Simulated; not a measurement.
# TiBr, a composed functional: a self-consistent calculation at fixed positions

Program: an electronic-structure code (development build), plane waves with its own PAW datasets. The cell is a known structure type with other elements put in, at an estimated volume. It was generated, and needn't be a real material.

## Input

Lengths are in Å, energies in eV and positions fractional. Keys for the starting density, mixing and convergence are left out.

```yaml
crystal:
  lattice:
    - [0.0, 2.810146, 2.810146]
    - [2.810146, 0.0, 2.810146]
    - [2.810146, 2.810146, 0.0]
  atoms:
    - { symbol: Ti, position: [0.0, 0.0, 0.0] }
    - { symbol: Br, position: [0.5, 0.5, 0.5] }
kpoints:
  mp_grid: { grid: [3, 3, 3], shift: [0, 0, 0] }
magnetization:
  spin_polarized: false
scf:
  occupations: { method: gaussian, width: 0.0227 }
hamiltonian:
  pseudopotentials: { kind: paw }
  xc:
    exchange: pbe
    correlation: pbe
    exx: [{ coeff: 0.398, omega: 0.868 }, { coeff: 0.051 }]
basis:
  ecutwfc: 420
```

## Result

The hybrid ran on the mesh above. Its free energy and density were then corrected to a 6×6×6 mesh, by adding the change that a PBE run showed between the two meshes.

- Free energy: -5284.0009 eV per cell, -2642.0005 eV per atom (its zero depends on the PAW datasets)
- Valence electrons: 19
- k-points at the start of the run: 4
- Spin: not polarised

Electrons near each atom are the smooth valence density's integral over a sphere (radii in Å: Ti 1.40, Br 1.40). The spheres may overlap, only waves up to 11 Å⁻¹ are summed, and the values aren't ionic charges.

| Atom | Electrons |
|---|---|
| Ti 1 | 10.60 |
| Br 2 | 6.20 |

Long-wave Fourier components of the smooth valence density, as its integral over the cell times exp(-iG·r), in electrons:

| h k l | d, Å | Re | Im |
|---|---|---|---|
| 0 0 1 | 3.245 | 4.50 | 0.00 |
| 0 1 0 | 3.245 | 4.50 | 0.00 |
| 1 0 0 | 3.245 | 4.50 | 0.00 |
| 1 1 1 | 3.245 | 4.50 | 0.00 |
| 0 1 1 | 2.810 | 9.29 | 0.00 |
| 1 0 1 | 2.810 | 9.29 | 0.00 |
| 1 1 0 | 2.810 | 9.29 | 0.00 |
| 0 1 -1 | 1.987 | 5.60 | 0.00 |
| 1 0 -1 | 1.987 | 5.60 | 0.00 |
| 1 1 2 | 1.987 | 5.60 | 0.00 |
| 1 2 1 | 1.987 | 5.60 | 0.00 |
| 1 -1 0 | 1.987 | 5.60 | 0.00 |
| 2 1 1 | 1.987 | 5.60 | 0.00 |
| 0 1 2 | 1.695 | 3.71 | 0.00 |

A later search on this cell and these settings reached a state 94 meV per atom lower, so the state above isn't the ground state.
